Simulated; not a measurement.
# CeN, a composed functional: a self-consistent calculation at fixed positions

Program: an electronic-structure code (development build), plane waves with its own PAW datasets. The cell is a known structure type with other elements put in, at an estimated volume. It was generated, and needn't be a real material.

## Input

Lengths are in Å, energies in eV and positions fractional. Keys for the starting density, mixing and convergence are left out.

```yaml
crystal:
  lattice:
    - [0.0, 2.513124, 2.513124]
    - [2.513124, 0.0, 2.513124]
    - [2.513124, 2.513124, 0.0]
  atoms:
    - { symbol: Ce, position: [0.5, 0.5, 0.5], spin: 1.0 }
    - { symbol: "N", position: [0.0, 0.0, 0.0] }
kpoints:
  mp_grid: { grid: [6, 6, 6], shift: [0, 0, 0] }
magnetization:
  spin_polarized: true
scf:
  occupations: { method: methfessel_paxton, width: 0.0581 }
hamiltonian:
  pseudopotentials: { kind: paw }
  xc:
    exchange: hjs_pbesol
    correlation: pbesol
    exx: { coeff: 0.258, omega: 0.208 }
basis:
  ecutwfc: 420
```

## Result

- Free energy: -6896.0608 eV per cell, -3448.0304 eV per atom (its zero depends on the PAW datasets)
- Energy extrapolated to zero smearing: -6896.0607 eV per cell
- Valence electrons: 17
- k-points at the start of the run: 16
- Spin: collinear
- Total spin moment of the cell: about 0.1 μB

Electrons near each atom are the smooth valence density's integral over a sphere (radii in Å: Ce 1.40, N 1.02). The spheres may overlap, only waves up to 11 Å⁻¹ are summed, and the values aren't ionic charges. The spin moments are the program's own, from other spheres that don't overlap.

| Atom | Electrons | Spin moment, μB |
|---|---|---|
| Ce 1 | 9.35 | 0.10 |
| N 2 | 4.82 | -0.01 |

Long-wave Fourier components of the smooth valence density, as its integral over the cell times exp(-iG·r), in electrons:

| h k l | d, Å | Re | Im |
|---|---|---|---|
| 0 0 1 | 2.902 | -0.81 | 0.00 |
| 0 1 0 | 2.902 | -0.81 | 0.00 |
| 1 0 0 | 2.902 | -0.81 | 0.00 |
| 1 1 1 | 2.902 | -0.81 | 0.00 |
| 0 1 1 | 2.513 | 5.96 | 0.00 |
| 1 0 1 | 2.513 | 5.96 | 0.00 |
| 1 1 0 | 2.513 | 5.96 | 0.00 |
| 0 1 -1 | 1.777 | 2.16 | 0.00 |
| 1 0 -1 | 1.777 | 2.16 | 0.00 |
| 1 1 2 | 1.777 | 2.16 | 0.00 |
| 1 -1 0 | 1.777 | 2.16 | 0.00 |
| 1 2 1 | 1.777 | 2.16 | 0.00 |
| 2 1 1 | 1.777 | 2.16 | 0.00 |
| 0 1 2 | 1.516 | 1.21 | 0.00 |

A later search on this cell and these settings reached a state 84 meV per atom lower, so the state above isn't the ground state. An open f shell has many self-consistent states, and a run often ends in a higher one.
